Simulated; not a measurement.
# PdCr2O6, PBE: a self-consistent calculation at fixed positions

Program: an electronic-structure code (development build), plane waves with its own PAW datasets. The cell is a known structure type with other elements put in, then strained and with its atoms displaced. It was generated, and needn't be a real material.

## Input

Lengths are in Å, energies in eV and positions fractional. Keys for the starting density, mixing and convergence are left out.

```yaml
crystal:
  lattice:
    - [4.850683, -0.045802, 0.006982]
    - [-2.465007, 4.203201, 0.006016]
    - [0.006467, 0.010168, 4.392374]
  atoms:
    - { symbol: Pd, position: [0.002368, 0.002821, 0.991988] }
    - { symbol: Cr, position: [0.316502, 0.657373, 0.517301] }
    - { symbol: Cr, position: [0.658765, 0.330291, 0.493265] }
    - { symbol: O, position: [0.328838, 0.018124, 0.282229] }
    - { symbol: O, position: [0.995122, 0.341324, 0.267292] }
    - { symbol: O, position: [0.683587, 0.662055, 0.255886] }
    - { symbol: O, position: [0.968607, 0.633716, 0.751924] }
    - { symbol: O, position: [0.645342, 0.968486, 0.720754] }
    - { symbol: O, position: [0.329765, 0.335939, 0.732656] }
kpoints:
  mp_grid: { grid: [4, 4, 4], shift: [0.5, 0.5, 0.0] }
magnetization:
  spin_polarized: false
scf:
  occupations: { method: fermi_dirac }
  lower_state_search: "off"
hamiltonian:
  pseudopotentials: { kind: paw }
  xc: pbe
basis:
  ecutwfc: 420
```

## Result

- Free energy: -17129.4664 eV per cell, -1903.2740 eV per atom (its zero depends on the PAW datasets)
- Energy extrapolated to zero smearing: -17129.3628 eV per cell
- Valence electrons: 82
- k-points at the start of the run: 32
- Spin: not polarised

Electrons near each atom are the smooth valence density's integral over a sphere (radii in Å: Pd 1.40, Cr 1.40, O 0.95). The spheres may overlap, only waves up to 11 Å⁻¹ are summed, and the values aren't ionic charges.

| Atom | Electrons |
|---|---|
| Pd 1 | 17.81 |
| Cr 2 | 14.77 |
| Cr 3 | 15.02 |
| O 4 | 5.70 |
| O 5 | 5.68 |
| O 6 | 5.66 |
| O 7 | 5.68 |
| O 8 | 5.70 |
| O 9 | 5.73 |

Long-wave Fourier components of the smooth valence density, as its integral over the cell times exp(-iG·r), in electrons:

| h k l | d, Å | Re | Im |
|---|---|---|---|
| 0 0 1 | 4.392 | -11.3 | 1.46 |
| 1 -1 0 | 4.230 | 3.36 | -1.25 |
| 0 1 0 | 4.180 | 1.17 | -0.77 |
| 1 0 0 | 4.161 | 3.57 | -0.11 |
| 1 -1 1 | 3.047 | 18.7 | 0.28 |
| 1 -1 -1 | 3.046 | 23.7 | -0.08 |
| 0 1 1 | 3.035 | 17.9 | 0.52 |
| 1 0 1 | 3.028 | 22.2 | 0.29 |
| 0 1 -1 | 3.021 | 21.8 | 1.19 |
| 1 0 -1 | 3.013 | 19.7 | 1.48 |
| 1 -2 0 | 2.436 | 16.3 | 0.57 |
| 2 -1 0 | 2.425 | 14.9 | 0.95 |
| 1 1 0 | 2.397 | 11.0 | 0.09 |
| 0 0 2 | 2.196 | 3.16 | 0.34 |

This state isn't known to be the ground state.
